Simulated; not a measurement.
# N2Mg4F2, a composed functional: a self-consistent calculation at fixed positions

Program: an electronic-structure code (development build), plane waves with its own PAW datasets. The cell matches entry 1528308 of the Crystallography Open Database, at 1.025 times its volume per atom.

## Input

Lengths are in Å, energies in eV and positions fractional. Keys for the starting density, mixing and convergence are left out.

```yaml
crystal:
  lattice:
    - [0.0, 4.220743, 0.0]
    - [4.220743, 0.0, 0.0]
    - [2.110371, 2.110371, -5.062673]
  atoms:
    - { symbol: "N", position: [0.5, 0.5, 0.0] }
    - { symbol: "N", position: [0.25, 0.75, 0.5] }
    - { symbol: Mg, position: [0.1595, 0.1595, 0.681] }
    - { symbol: Mg, position: [0.9095, 0.4095, 0.181] }
    - { symbol: Mg, position: [0.5905, 0.0905, 0.819] }
    - { symbol: Mg, position: [0.8405, 0.8405, 0.319] }
    - { symbol: F, position: [0.0, 0.0, 0.0] }
    - { symbol: F, position: [0.75, 0.25, 0.5] }
kpoints:
  mp_grid: { grid: [5, 5, 4], shift: [0.0, 0.0, 0.5] }
magnetization:
  spin_polarized: false
scf:
  occupations: { method: methfessel_paxton, width: 0.0973 }
  lower_state_search: "off"
hamiltonian:
  pseudopotentials: { kind: paw }
  xc: { exchange: pbe, correlation: lyp }
basis:
  ecutwfc: 420
```

## Result

- Free energy: -10080.3596 eV per cell, -1260.0450 eV per atom (its zero depends on the PAW datasets)
- Energy extrapolated to zero smearing: -10080.3600 eV per cell
- Valence electrons: 64
- k-points at the start of the run: 30
- Spin: not polarised

Electrons near each atom are the smooth valence density's integral over a sphere (radii in Å: N 1.02, Mg 1.40, F 0.96). The spheres may overlap, only waves up to 11 Å⁻¹ are summed, and the values aren't ionic charges.

| Atom | Electrons |
|---|---|
| N 1 | 4.65 |
| N 2 | 4.65 |
| Mg 3 | 10.48 |
| Mg 4 | 10.48 |
| Mg 5 | 10.48 |
| Mg 6 | 10.48 |
| F 7 | 6.98 |
| F 8 | 6.98 |

Long-wave Fourier components of the smooth valence density, as its integral over the cell times exp(-iG·r), in electrons:

| h k l | d, Å | Re | Im |
|---|---|---|---|
| 0 1 0 | 3.896 | 10.1 | -10.1 |
| 1 0 0 | 3.896 | 10.1 | 10.1 |
| 1 0 1 | 3.896 | 10.1 | -10.1 |
| 0 1 1 | 3.896 | 10.1 | 10.1 |
| 0 1 2 | 2.636 | -11.2 | 11.2 |
| 0 1 -1 | 2.636 | -11.2 | -11.2 |
| 1 0 2 | 2.636 | -11.2 | -11.2 |
| 1 0 -1 | 2.636 | -11.2 | 11.2 |
| 1 1 0 | 2.571 | 4.89 | 0.00 |
| 1 1 2 | 2.571 | 4.89 | 0.00 |
| 1 -1 1 | 2.571 | 4.89 | 0.00 |
| 1 -1 -1 | 2.571 | 4.89 | 0.00 |
| 0 0 2 | 2.531 | -1.30 | 0.00 |
| 0 2 1 | 2.110 | 36.8 | 0.00 |

This state isn't known to be the ground state.
